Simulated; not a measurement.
# CaS2, PBE: a self-consistent calculation at fixed positions

Program: an electronic-structure code (development build), plane waves with its own PAW datasets. The system is an isolated atom, molecule or cluster in a periodic box.

## Input

Lengths are in Å, energies in eV and positions fractional. Keys for the starting density, mixing and convergence are left out.

```yaml
crystal:
  lattice:
    - [11.735795, 0.0, 0.0]
    - [0.0, 13.49278, 0.0]
    - [0.0, 0.0, 11.404255]
  atoms:
    - { symbol: Ca, position: [0.410616751, 0.486260019, 0.457762871] }
    - { symbol: S, position: [0.492028196, 0.642852406, 0.577445952] }
    - { symbol: S, position: [0.589383249, 0.357147594, 0.422554048] }
kpoints:
  mp_grid: { grid: [1, 1, 1], shift: [0.0, 0.0, 0.0] }
magnetization:
  spin_polarized: false
scf:
  occupations: { method: fermi_dirac }
  lower_state_search: "off"
hamiltonian:
  pseudopotentials: { kind: paw }
  xc: pbe
basis:
  ecutwfc: 420
```

## Result

- Free energy: -3618.8121 eV per cell, -1206.2707 eV per atom (its zero depends on the PAW datasets)
- Energy extrapolated to zero smearing: -3618.6116 eV per cell
- Valence electrons: 22
- k-points at the start of the run: 1
- Spin: not polarised

Electrons near each atom are the smooth valence density's integral over a sphere (radii in Å: Ca 1.40, S 1.32). The spheres may overlap, only waves up to 11 Å⁻¹ are summed, and the values aren't ionic charges.

| Atom | Electrons |
|---|---|
| Ca 1 | 8.37 |
| S 2 | 4.97 |
| S 3 | 4.95 |

Long-wave Fourier components of the smooth valence density, as its integral over the cell times exp(-iG·r), in electrons:

| h k l | d, Å | Re | Im |
|---|---|---|---|
| 0 1 0 | 13.493 | -16.5 | -0.74 |
| 1 0 0 | 11.736 | -18.7 | -1.66 |
| 0 0 1 | 11.404 | -19.1 | -2.26 |
| 1 1 0 | 8.855 | 16.2 | 2.63 |
| 1 -1 0 | 8.855 | 11.7 | 2.73 |
| 0 1 1 | 8.710 | 10.1 | 2.84 |
| 0 1 -1 | 8.710 | 18.9 | -1.50 |
| 1 0 1 | 8.179 | 16.7 | 3.34 |
| 1 0 -1 | 8.179 | 15.8 | 0.39 |
| 1 1 1 | 6.994 | -10.2 | -5.09 |
| 1 1 -1 | 6.994 | -18.1 | -0.32 |
| 1 -1 1 | 6.994 | -14.1 | -3.43 |
| 1 -1 -1 | 6.994 | -6.79 | -1.94 |
| 0 2 0 | 6.746 | 5.65 | 1.35 |

This state isn't known to be the ground state.
